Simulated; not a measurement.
# NaCdZr2F11, r2SCAN: a self-consistent calculation at fixed positions

Program: an electronic-structure code (development build), plane waves with its own PAW datasets. The cell is a known structure type with other elements put in, then strained and with its atoms displaced. It was generated, and needn't be a real material.

## Input

Lengths are in Å, energies in eV and positions fractional. Keys for the starting density, mixing and convergence are left out.

```yaml
crystal:
  lattice:
    - [4.673767, 3.513621, -0.014005]
    - [4.619332, -3.440241, -0.09748]
    - [3.593236, -0.058695, -7.122937]
  atoms:
    - { symbol: Na, position: [0.010142, 0.990663, 0.013956] }
    - { symbol: Cd, position: [0.945805, 0.969246, 0.532179] }
    - { symbol: Zr, position: [0.491974, 0.524116, 0.76032] }
    - { symbol: Zr, position: [0.47455, 0.492173, 0.239922] }
    - { symbol: F, position: [0.49712, 0.480384, 0.50842] }
    - { symbol: F, position: [0.311548, 0.665111, 0.031981] }
    - { symbol: F, position: [0.735189, 0.339014, 0.988044] }
    - { symbol: F, position: [0.232515, 0.2734, 0.35273] }
    - { symbol: F, position: [0.753023, 0.779634, 0.660221] }
    - { symbol: F, position: [0.286084, 0.252233, 0.888235] }
    - { symbol: F, position: [0.701044, 0.758232, 0.135137] }
    - { symbol: F, position: [0.260437, 0.791396, 0.64831] }
    - { symbol: F, position: [0.197907, 0.794748, 0.301597] }
    - { symbol: F, position: [0.80004, 0.183455, 0.30201] }
    - { symbol: F, position: [0.79088, 0.205169, 0.664477] }
kpoints:
  mp_grid: { grid: [4, 4, 3], shift: [0.0, 0.5, 0.0] }
magnetization:
  spin_polarized: false
scf:
  occupations: { method: fermi_dirac }
  lower_state_search: "off"
hamiltonian:
  pseudopotentials: { kind: paw }
  xc: r2scan
basis:
  ecutwfc: 500
```

## Result

- Free energy: -27069.2323 eV per cell, -1804.6155 eV per atom (its zero depends on the PAW datasets)
- Energy extrapolated to zero smearing: -27069.2323 eV per cell
- Valence electrons: 130
- k-points at the start of the run: 24
- Spin: not polarised

Electrons near each atom are the smooth valence density's integral over a sphere (radii in Å: Na 1.40, Cd 1.40, Zr 1.40, F 0.96). The spheres may overlap, only waves up to 11 Å⁻¹ are summed, and the values aren't ionic charges.

| Atom | Electrons |
|---|---|
| Na 1 | 8.39 |
| Cd 2 | 20.40 |
| Zr 3 | 10.07 |
| Zr 4 | 10.23 |
| F 5 | 6.78 |
| F 6 | 6.79 |
| F 7 | 6.72 |
| F 8 | 6.78 |
| F 9 | 7.16 |
| F 10 | 6.74 |
| F 11 | 6.74 |
| F 12 | 6.80 |
| F 13 | 6.75 |
| F 14 | 6.75 |
| F 15 | 6.82 |

Long-wave Fourier components of the smooth valence density, as its integral over the cell times exp(-iG·r), in electrons:

| h k l | d, Å | Re | Im |
|---|---|---|---|
| 0 0 1 | 7.078 | -11.6 | 0.21 |
| 1 0 0 | 5.382 | -0.39 | 3.62 |
| 0 1 0 | 5.250 | 2.41 | 4.06 |
| 0 1 1 | 5.036 | -14.5 | 0.21 |
| 1 0 1 | 5.021 | -16.1 | -5.28 |
| 1 1 1 | 4.604 | -12.0 | -10.5 |
| 1 1 0 | 4.122 | 53.9 | 8.26 |
| 1 0 -1 | 3.799 | -3.70 | -4.19 |
| 0 1 -1 | 3.700 | -10.4 | -4.99 |
| 1 1 2 | 3.641 | 11.7 | -7.50 |
| 0 0 2 | 3.539 | 6.39 | -12.5 |
| 0 1 2 | 3.481 | 43.3 | -8.68 |
| 1 -1 0 | 3.476 | 34.7 | 9.69 |
| 1 0 2 | 3.435 | 40.4 | -0.45 |

This state isn't known to be the ground state.
